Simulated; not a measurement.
# B2Ga4, r2SCAN: a self-consistent calculation at fixed positions

Program: an electronic-structure code (development build), plane waves with its own PAW datasets. The cell is a known structure type with other elements put in, then strained and with its atoms displaced. It was generated, and needn't be a real material.

## Input

Lengths are in Å, energies in eV and positions fractional. Keys for the starting density, mixing and convergence are left out.

```yaml
crystal:
  lattice:
    - [4.140803, 0.081068, 0.059245]
    - [-2.000194, 3.507743, -0.083261]
    - [0.095246, -0.099571, 6.629957]
  atoms:
    - { symbol: B, position: [0.932318, 0.006886, 0.259898] }
    - { symbol: B, position: [0.983661, 0.986282, 0.731018] }
    - { symbol: Ga, position: [0.319288, 0.614519, 0.429367] }
    - { symbol: Ga, position: [0.657664, 0.434208, 0.983071] }
    - { symbol: Ga, position: [0.287278, 0.636838, 0.046051] }
    - { symbol: Ga, position: [0.655491, 0.338804, 0.557344] }
kpoints:
  mp_grid: { grid: [5, 5, 3], shift: [0.5, 0.0, 0.0] }
magnetization:
  spin_polarized: false
scf:
  occupations: { method: gaussian, width: 0.0204 }
  lower_state_search: "off"
hamiltonian:
  pseudopotentials: { kind: paw }
  xc: r2scan
basis:
  ecutwfc: 500
```

## Result

- Free energy: -15466.4715 eV per cell, -2577.7453 eV per atom (its zero depends on the PAW datasets)
- Energy extrapolated to zero smearing: -15466.4710 eV per cell
- Valence electrons: 58
- k-points at the start of the run: 38
- Spin: not polarised

Electrons near each atom are the smooth valence density's integral over a sphere (radii in Å: B 1.15, Ga 1.40). The spheres may overlap, only waves up to 11 Å⁻¹ are summed, and the values aren't ionic charges.

| Atom | Electrons |
|---|---|
| B 1 | 2.18 |
| B 2 | 2.10 |
| Ga 3 | 12.15 |
| Ga 4 | 12.29 |
| Ga 5 | 12.34 |
| Ga 6 | 12.07 |

Long-wave Fourier components of the smooth valence density, as its integral over the cell times exp(-iG·r), in electrons:

| h k l | d, Å | Re | Im |
|---|---|---|---|
| 0 0 1 | 6.625 | 0.90 | -3.04 |
| 1 0 0 | 3.637 | -14.4 | -1.31 |
| 0 1 0 | 3.545 | -24.9 | 1.72 |
| 1 -1 0 | 3.513 | -7.79 | -0.49 |
| 0 0 2 | 3.313 | 27.7 | -2.26 |
| 1 0 1 | 3.202 | -8.34 | -0.57 |
| 1 0 -1 | 3.175 | 10.4 | -0.60 |
| 0 1 -1 | 3.167 | -11.3 | 2.82 |
| 1 -1 1 | 3.157 | 12.5 | -0.41 |
| 0 1 1 | 3.086 | 3.97 | 6.88 |
| 1 -1 -1 | 3.053 | -8.38 | -3.58 |
| 1 0 2 | 2.462 | -8.58 | 0.37 |
| 1 -1 2 | 2.460 | -13.6 | -0.16 |
| 0 1 -2 | 2.459 | -15.7 | 0.76 |

This state isn't known to be the ground state.
